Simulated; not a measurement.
# Ir3Gd, PBE: a self-consistent calculation at fixed positions

Program: an electronic-structure code (development build), plane waves with its own PAW datasets. The cell is a known structure type with other elements put in, at an estimated volume. It was generated, and needn't be a real material.

## Input

Lengths are in Å, energies in eV and positions fractional. Keys for the starting density, mixing and convergence are left out.

```yaml
crystal:
  lattice:
    - [3.950535, 0.0, 0.0]
    - [0.0, 3.950535, 0.0]
    - [0.0, 0.0, 3.950535]
  atoms:
    - { symbol: Ir, position: [0.0, 0.5, 0.5] }
    - { symbol: Ir, position: [0.5, 0.0, 0.5] }
    - { symbol: Ir, position: [0.5, 0.5, 0.0] }
    - { symbol: Gd, position: [0.0, 0.0, 0.0] }
kpoints:
  mp_grid: { grid: [5, 5, 5], shift: [0.5, 0.5, 0.5] }
magnetization:
  spin_polarized: false
scf:
  occupations: { method: gaussian, width: 0.0161 }
  lower_state_search: "off"
hamiltonian:
  pseudopotentials: { kind: paw }
  xc: pbe
basis:
  ecutwfc: 420
```

## Result

- Free energy: -45132.0427 eV per cell, -11283.0107 eV per atom (its zero depends on the PAW datasets)
- Energy extrapolated to zero smearing: -45132.0406 eV per cell
- Valence electrons: 69
- k-points at the start of the run: 10
- Spin: not polarised

Electrons near each atom are the smooth valence density's integral over a sphere (radii in Å: Ir 1.40, Gd 1.40). The spheres may overlap, only waves up to 11 Å⁻¹ are summed, and the values aren't ionic charges.

| Atom | Electrons |
|---|---|
| Ir 1 | 16.14 |
| Ir 2 | 16.14 |
| Ir 3 | 16.14 |
| Gd 4 | 16.49 |

Long-wave Fourier components of the smooth valence density, as its integral over the cell times exp(-iG·r), in electrons:

| h k l | d, Å | Re | Im |
|---|---|---|---|
| 0 0 1 | 3.950 | 0.61 | 0.00 |
| 0 1 0 | 3.950 | 0.61 | 0.00 |
| 1 0 0 | 3.950 | 0.61 | 0.00 |
| 0 1 1 | 2.793 | 0.62 | 0.00 |
| 0 1 -1 | 2.793 | 0.62 | 0.00 |
| 1 0 1 | 2.793 | 0.62 | 0.00 |
| 1 0 -1 | 2.793 | 0.62 | 0.00 |
| 1 1 0 | 2.793 | 0.62 | 0.00 |
| 1 -1 0 | 2.793 | 0.62 | 0.00 |
| 1 1 1 | 2.281 | 29.0 | 0.00 |
| 1 1 -1 | 2.281 | 29.0 | 0.00 |
| 1 -1 1 | 2.281 | 29.0 | 0.00 |
| 1 -1 -1 | 2.281 | 29.0 | 0.00 |
| 0 0 2 | 1.975 | 23.0 | 0.00 |

This state isn't known to be the ground state.
